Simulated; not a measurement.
# Eu8Ir2, r2SCAN: a self-consistent calculation at fixed positions

Program: an electronic-structure code (development build), plane waves with its own PAW datasets. The cell is strained, with displaced atoms. It was generated, and needn't be a real material.

## Input

Lengths are in Å, energies in eV and positions fractional. Keys for the starting density, mixing and convergence are left out.

```yaml
crystal:
  lattice:
    - [-4.668055, 4.677779, 4.325156]
    - [4.667856, -4.661246, 4.306953]
    - [4.687356, 4.680547, -4.307169]
  atoms:
    - { symbol: Eu, position: [0.239972, 0.935145, 0.301447], spin: 7.0 }
    - { symbol: Eu, position: [0.679646, 0.880229, 0.197376], spin: 7.0 }
    - { symbol: Eu, position: [0.636061, 0.933283, 0.701275], spin: 7.0 }
    - { symbol: Eu, position: [0.688217, 0.48315, 0.804184], spin: 7.0 }
    - { symbol: Eu, position: [0.517756, 0.32481, 0.200939], spin: 7.0 }
    - { symbol: Eu, position: [0.074137, 0.76194, 0.691837], spin: 7.0 }
    - { symbol: Eu, position: [0.122391, 0.311927, 0.801232], spin: 7.0 }
    - { symbol: Eu, position: [0.075262, 0.380201, 0.307849], spin: 7.0 }
    - { symbol: Ir, position: [0.003045, 0.998428, 0.998621], spin: 1.0 }
    - { symbol: Ir, position: [0.741623, 0.244513, 0.493017], spin: 1.0 }
kpoints:
  mp_grid: { grid: [3, 3, 3], shift: [0.5, 0.0, 0.5] }
magnetization:
  spin_polarized: true
scf:
  occupations: { method: fermi_dirac, width: 0.0871 }
hamiltonian:
  pseudopotentials: { kind: paw }
  xc: r2scan
basis:
  ecutwfc: 500
```

## Result

- Free energy: -94142.1850 eV per cell, -9414.2185 eV per atom (its zero depends on the PAW datasets)
- Energy extrapolated to zero smearing: -94142.0050 eV per cell
- Valence electrons: 170
- k-points at the start of the run: 14
- Spin: collinear
- Total spin moment of the cell: about 58.4 μB

Electrons near each atom are the smooth valence density's integral over a sphere (radii in Å: Eu 1.40, Ir 1.40). The spheres may overlap, only waves up to 11 Å⁻¹ are summed, and the values aren't ionic charges. The spin moments are the program's own, from other spheres that don't overlap.

| Atom | Electrons | Spin moment, μB |
|---|---|---|
| Eu 1 | 14.81 | 6.82 |
| Eu 2 | 14.81 | 6.82 |
| Eu 3 | 14.81 | 6.82 |
| Eu 4 | 14.81 | 6.82 |
| Eu 5 | 14.81 | 6.82 |
| Eu 6 | 14.80 | 6.86 |
| Eu 7 | 14.80 | 6.86 |
| Eu 8 | 14.80 | 6.87 |
| Ir 9 | 15.97 | -0.30 |
| Ir 10 | 15.99 | -0.30 |

Long-wave Fourier components of the smooth valence density, as its integral over the cell times exp(-iG·r), in electrons:

| h k l | d, Å | Re | Im |
|---|---|---|---|
| 0 0 1 | 6.630 | -0.78 | -0.59 |
| 1 -1 0 | 6.603 | -0.65 | -0.50 |
| 1 0 0 | 6.357 | 16.0 | 16.3 |
| 1 0 -1 | 6.344 | 17.2 | -18.0 |
| 0 1 0 | 6.344 | 16.9 | -16.8 |
| 0 1 -1 | 6.333 | 17.1 | 16.1 |
| 1 -1 1 | 4.679 | 38.3 | 0.55 |
| 1 -1 -1 | 4.678 | 39.0 | -0.72 |
| 1 1 -1 | 4.316 | -0.33 | -2.30 |
| 1 0 1 | 3.776 | -6.48 | 8.75 |
| 0 1 1 | 3.773 | -6.02 | -5.42 |
| 1 0 -2 | 3.768 | -4.31 | -6.19 |
| 2 -1 0 | 3.766 | -6.08 | 6.12 |
| 0 1 -2 | 3.766 | -8.77 | 7.05 |

This state isn't known to be the ground state.
